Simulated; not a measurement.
# PdSe2F8Na2, PBE: a self-consistent calculation at fixed positions

Program: an electronic-structure code (development build), plane waves with its own PAW datasets. The cell is a known structure type with other elements put in, then strained and with its atoms displaced. It was generated, and needn't be a real material.

## Input

Lengths are in Å, energies in eV and positions fractional. Keys for the starting density, mixing and convergence are left out.

```yaml
crystal:
  lattice:
    - [4.987821, 0.014579, -0.002364]
    - [2.006772, 5.829893, 0.010119]
    - [0.491001, 2.001077, 7.004483]
  atoms:
    - { symbol: Pd, position: [0.495906, 0.019511, 0.484558] }
    - { symbol: Se, position: [0.081946, 0.679338, 0.733063] }
    - { symbol: Se, position: [0.880037, 0.330431, 0.242775] }
    - { symbol: F, position: [0.236734, 0.768372, 0.490167] }
    - { symbol: F, position: [0.678555, 0.226693, 0.482372] }
    - { symbol: F, position: [0.10579, 0.857582, 0.840003] }
    - { symbol: F, position: [0.880556, 0.15751, 0.146007] }
    - { symbol: F, position: [0.30513, 0.367604, 0.78316] }
    - { symbol: F, position: [0.712868, 0.599496, 0.185472] }
    - { symbol: F, position: [0.191981, 0.354796, 0.312542] }
    - { symbol: F, position: [0.825481, 0.678593, 0.683034] }
    - { symbol: Na, position: [0.820374, 0.29792, 0.789623] }
    - { symbol: Na, position: [0.219621, 0.753519, 0.208855] }
kpoints:
  mp_grid: { grid: [4, 3, 3], shift: [0.5, 0.5, 0.5] }
magnetization:
  spin_polarized: false
scf:
  occupations: { method: fermi_dirac }
  lower_state_search: "off"
hamiltonian:
  pseudopotentials: { kind: paw }
  xc: pbe
basis:
  ecutwfc: 420
```

## Result

- Free energy: -27326.4215 eV per cell, -2102.0324 eV per atom (its zero depends on the PAW datasets)
- Energy extrapolated to zero smearing: -27326.3833 eV per cell
- Valence electrons: 124
- k-points at the start of the run: 18
- Spin: not polarised

Electrons near each atom are the smooth valence density's integral over a sphere (radii in Å: Pd 1.40, Se 1.40, F 0.96, Na 1.40). The spheres may overlap, only waves up to 11 Å⁻¹ are summed, and the values aren't ionic charges.

| Atom | Electrons |
|---|---|
| Pd 1 | 17.70 |
| Se 2 | 19.86 |
| Se 3 | 19.45 |
| F 4 | 6.75 |
| F 5 | 6.85 |
| F 6 | 6.97 |
| F 7 | 7.19 |
| F 8 | 6.75 |
| F 9 | 6.99 |
| F 10 | 6.82 |
| F 11 | 7.45 |
| Na 12 | 8.23 |
| Na 13 | 8.35 |

Long-wave Fourier components of the smooth valence density, as its integral over the cell times exp(-iG·r), in electrons:

| h k l | d, Å | Re | Im |
|---|---|---|---|
| 0 0 1 | 7.001 | -20.3 | -2.16 |
| 0 1 0 | 5.597 | -6.32 | -1.99 |
| 0 1 1 | 5.115 | -33.1 | -1.38 |
| 1 0 0 | 4.710 | 19.5 | 0.89 |
| 1 1 0 | 4.364 | 8.28 | 3.07 |
| 1 1 1 | 4.066 | -13.5 | -13.2 |
| 1 0 -1 | 3.959 | 10.1 | -1.82 |
| 0 1 -1 | 3.880 | 5.86 | 0.64 |
| 1 0 1 | 3.858 | 27.4 | 8.44 |
| 0 0 2 | 3.501 | -32.0 | -1.19 |
| 1 1 -1 | 3.424 | 41.3 | -4.97 |
| 0 1 2 | 3.424 | 45.7 | 3.50 |
| 1 -1 0 | 3.139 | -41.0 | -8.94 |
| 1 -1 -1 | 3.070 | 0.37 | -1.31 |

This state isn't known to be the ground state.
